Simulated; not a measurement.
# Cd4P6Cl2, a composed functional: a self-consistent calculation at fixed positions

Program: an electronic-structure code (development build), plane waves with its own PAW datasets. The cell is a slab in vacuum. It was generated, and needn't be a real material.

## Input

Lengths are in Å, energies in eV and positions fractional. Keys for the starting density, mixing and convergence are left out.

```yaml
crystal:
  lattice:
    - [6.179106, 0.0, 0.0]
    - [1.308161, -7.58397, 0.0]
    - [0.0, 0.0, 22.1194619]
  atoms:
    - { symbol: Cd, position: [0.05007, 0.072216, 0.52562327] }
    - { symbol: Cd, position: [0.703609, 0.623552, 0.60913144] }
    - { symbol: Cd, position: [0.626823, 0.922425, 0.39258138] }
    - { symbol: Cd, position: [0.293543, 0.472085, 0.46842386] }
    - { symbol: P, position: [0.041861, 0.777934, 0.58902265] }
    - { symbol: P, position: [0.914463, 0.303167, 0.61572302] }
    - { symbol: P, position: [0.011304, 0.988827, 0.41623575] }
    - { symbol: P, position: [0.323438, 0.551049, 0.58024087] }
    - { symbol: P, position: [0.390252, 0.249871, 0.38427698] }
    - { symbol: P, position: [0.301539, 0.759223, 0.40577054] }
    - { symbol: Cl, position: [0.474136, 0.085305, 0.54315145] }
    - { symbol: Cl, position: [0.858973, 0.55284, 0.46382276] }
kpoints:
  mp_grid: { grid: [3, 3, 1], shift: [0.0, 0.5, 0.0] }
magnetization:
  spin_polarized: false
scf:
  occupations: { method: fermi_dirac, width: 0.0338 }
  lower_state_search: "off"
hamiltonian:
  pseudopotentials: { kind: paw }
  xc:
    exchange: { pbe: { weight: 1.0, kappa: 0.657, mu: 0.1116 } }
    correlation: { pbe: { weight: 1.0, beta: 0.0478 } }
efield:
  axis: 3
  dipole_correction: true
  amplitude: 0.177
basis:
  ecutwfc: 420
```

## Result

- Free energy: -39216.4701 eV per cell, -3268.0392 eV per atom (its zero depends on the PAW datasets)
- Energy extrapolated to zero smearing: -39216.4556 eV per cell
- Valence electrons: 124
- k-points at the start of the run: 5
- Spin: not polarised

Electrons near each atom are the smooth valence density's integral over a sphere (radii in Å: Cd 1.40, P 1.39, Cl 1.28). The spheres may overlap, only waves up to 11 Å⁻¹ are summed, and the values aren't ionic charges.

| Atom | Electrons |
|---|---|
| Cd 1 | 18.68 |
| Cd 2 | 18.68 |
| Cd 3 | 18.67 |
| Cd 4 | 18.75 |
| P 5 | 4.23 |
| P 6 | 3.92 |
| P 7 | 4.26 |
| P 8 | 4.27 |
| P 9 | 3.96 |
| P 10 | 4.24 |
| Cl 11 | 6.09 |
| Cl 12 | 6.09 |

Long-wave Fourier components of the smooth valence density, as its integral over the cell times exp(-iG·r), in electrons:

| h k l | d, Å | Re | Im |
|---|---|---|---|
| 0 0 1 | 22.119 | -107 | -0.57 |
| 0 0 2 | 11.060 | 65.5 | 1.05 |
| 0 1 0 | 7.584 | 0.81 | 10.8 |
| 0 0 3 | 7.373 | -18.4 | -1.39 |
| 0 1 1 | 7.174 | -1.70 | -20.7 |
| 0 1 -1 | 7.174 | 0.82 | 7.30 |
| 0 1 2 | 6.255 | 0.67 | 14.5 |
| 0 1 -2 | 6.255 | -1.76 | -21.9 |
| 1 0 0 | 6.089 | -2.54 | 1.75 |
| 1 0 1 | 5.871 | -7.41 | 12.8 |
| 1 0 -1 | 5.871 | 6.41 | -6.77 |
| 0 0 4 | 5.530 | -14.7 | 1.57 |
| 1 0 2 | 5.334 | 18.4 | -29.6 |
| 1 0 -2 | 5.334 | -2.37 | 0.27 |

This state isn't known to be the ground state.
